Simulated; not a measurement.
# PtK2Cl6, r2SCAN: a self-consistent calculation at fixed positions

Program: an electronic-structure code (development build), plane waves with its own PAW datasets. The cell is disordered. It was generated, and needn't be a real material.

## Input

Lengths are in Å, energies in eV and positions fractional. Keys for the starting density, mixing and convergence are left out.

```yaml
crystal:
  lattice:
    - [5.752069, -0.678038, -0.420114]
    - [-0.348488, 6.624728, 0.025223]
    - [-0.586273, 0.402316, 6.531346]
  atoms:
    - { symbol: Pt, position: [0.528909, 0.467525, 0.607009] }
    - { symbol: K, position: [0.989954, 0.841309, 0.490817] }
    - { symbol: K, position: [0.58286, 0.921767, 0.888095] }
    - { symbol: Cl, position: [0.081075, 0.766649, 0.043941] }
    - { symbol: Cl, position: [0.391394, 0.327119, 0.20424] }
    - { symbol: Cl, position: [0.933598, 0.281069, 0.156776] }
    - { symbol: Cl, position: [0.186501, 0.511015, 0.835767] }
    - { symbol: Cl, position: [0.124539, 0.131688, 0.886614] }
    - { symbol: Cl, position: [0.922175, 0.307777, 0.543105] }
kpoints:
  mp_grid: { grid: [3, 3, 3], shift: [0.5, 0.0, 0.0] }
magnetization:
  spin_polarized: false
scf:
  occupations: { method: cold, width: 0.0145 }
  lower_state_search: "off"
hamiltonian:
  pseudopotentials: { kind: paw }
  xc: r2scan
basis:
  ecutwfc: 500
```

## Result

- Free energy: -22123.5136 eV per cell, -2458.1682 eV per atom (its zero depends on the PAW datasets)
- Energy extrapolated to zero smearing: -22123.5134 eV per cell
- Valence electrons: 78
- k-points at the start of the run: 14
- Spin: not polarised

Electrons near each atom are the smooth valence density's integral over a sphere (radii in Å: Pt 1.40, K 1.40, Cl 1.28). The spheres may overlap, only waves up to 11 Å⁻¹ are summed, and the values aren't ionic charges.

| Atom | Electrons |
|---|---|
| Pt 1 | 16.56 |
| K 2 | 7.80 |
| K 3 | 7.81 |
| Cl 4 | 6.16 |
| Cl 5 | 6.10 |
| Cl 6 | 6.10 |
| Cl 7 | 6.15 |
| Cl 8 | 6.17 |
| Cl 9 | 6.11 |

Long-wave Fourier components of the smooth valence density, as the integral over the cell of the density times exp(-iG·r), in electrons:

| h k l | d, Å | Re | Im |
|---|---|---|---|
| 0 1 0 | 6.533 | -12.4 | -8.35 |
| 0 0 1 | 6.471 | -1.52 | 12.5 |
| 1 0 0 | 5.652 | 2.95 | -3.88 |
| 0 1 1 | 4.699 | 9.30 | -2.76 |
| 1 -1 0 | 4.658 | 12.5 | 0.44 |
| 1 0 -1 | 4.636 | 5.31 | -0.83 |
| 0 1 -1 | 4.503 | 16.6 | 6.63 |
| 1 -1 -1 | 4.107 | -7.33 | 5.26 |
| 1 1 0 | 3.971 | 12.2 | 4.90 |
| 1 0 1 | 3.958 | 4.59 | -17.0 |
| 1 -1 1 | 3.522 | -15.7 | 12.9 |
| 1 1 -1 | 3.522 | -17.4 | -2.01 |
| 0 2 0 | 3.266 | 2.50 | 17.3 |
| 1 1 1 | 3.263 | -12.7 | 1.91 |

This state isn't known to be the ground state.
